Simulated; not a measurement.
# MnBi2Te4, PBE: a self-consistent calculation at fixed positions

Program: an electronic-structure code (development build), plane waves with its own PAW datasets. The cell is strained, with displaced atoms. It was generated, and needn't be a real material.

## Input

Lengths are in Å, energies in eV and positions fractional. Keys for the starting density, mixing and convergence are left out.

```yaml
crystal:
  lattice:
    - [2.248126, 3.705813, -0.017632]
    - [-2.024718, 3.576828, -0.038241]
    - [-0.00962, -2.529054, 13.420505]
  atoms:
    - { symbol: Mn, position: [0.946952, 0.951836, 0.022319] }
    - { symbol: Bi, position: [0.425094, 0.51293, 0.2698] }
    - { symbol: Bi, position: [0.507104, 0.645579, 0.719544] }
    - { symbol: Te, position: [0.101237, 0.202533, 0.41392] }
    - { symbol: Te, position: [0.850183, 0.830723, 0.598768] }
    - { symbol: Te, position: [0.293271, 0.274661, 0.888071] }
    - { symbol: Te, position: [0.735464, 0.694303, 0.132241] }
kpoints:
  mp_grid: { grid: [5, 5, 2], shift: [0.5, 0.5, 0.0] }
magnetization:
  spin_polarized: false
scf:
  occupations: { method: fermi_dirac }
  lower_state_search: "off"
hamiltonian:
  pseudopotentials: { kind: paw }
  xc: pbe
basis:
  ecutwfc: 420
```

## Result

- Free energy: -56609.6295 eV per cell, -8087.0899 eV per atom (its zero depends on the PAW datasets)
- Energy extrapolated to zero smearing: -56609.4762 eV per cell
- Valence electrons: 109
- k-points at the start of the run: 26
- Spin: not polarised

Electrons near each atom are the smooth valence density's integral over a sphere (radii in Å: Mn 1.40, Bi 1.40, Te 1.40). The spheres may overlap, only waves up to 11 Å⁻¹ are summed, and the values aren't ionic charges.

| Atom | Electrons |
|---|---|
| Mn 1 | 14.13 |
| Bi 2 | 12.76 |
| Bi 3 | 12.80 |
| Te 4 | 14.05 |
| Te 5 | 14.13 |
| Te 6 | 14.04 |
| Te 7 | 14.19 |

Long-wave Fourier components of the smooth valence density, as its integral over the cell times exp(-iG·r), in electrons:

| h k l | d, Å | Re | Im |
|---|---|---|---|
| 0 0 1 | 13.400 | 6.40 | -2.59 |
| 0 0 2 | 6.700 | 1.14 | -6.37 |
| 0 0 3 | 4.467 | 9.32 | -1.54 |
| 1 0 0 | 3.766 | 4.31 | 2.67 |
| 1 0 -1 | 3.716 | -4.32 | 6.38 |
| 1 1 -1 | 3.626 | 4.96 | 13.4 |
| 1 1 0 | 3.568 | -4.51 | 2.26 |
| 0 1 0 | 3.567 | -0.92 | 9.98 |
| 1 0 1 | 3.541 | 0.22 | -2.43 |
| 0 1 -1 | 3.540 | 4.68 | -3.30 |
| 1 1 -2 | 3.436 | -15.2 | 10.7 |
| 1 0 -2 | 3.421 | -4.25 | 6.13 |
| 0 1 1 | 3.360 | 0.05 | 6.60 |
| 0 0 4 | 3.350 | -10.4 | 3.39 |

This state isn't known to be the ground state.
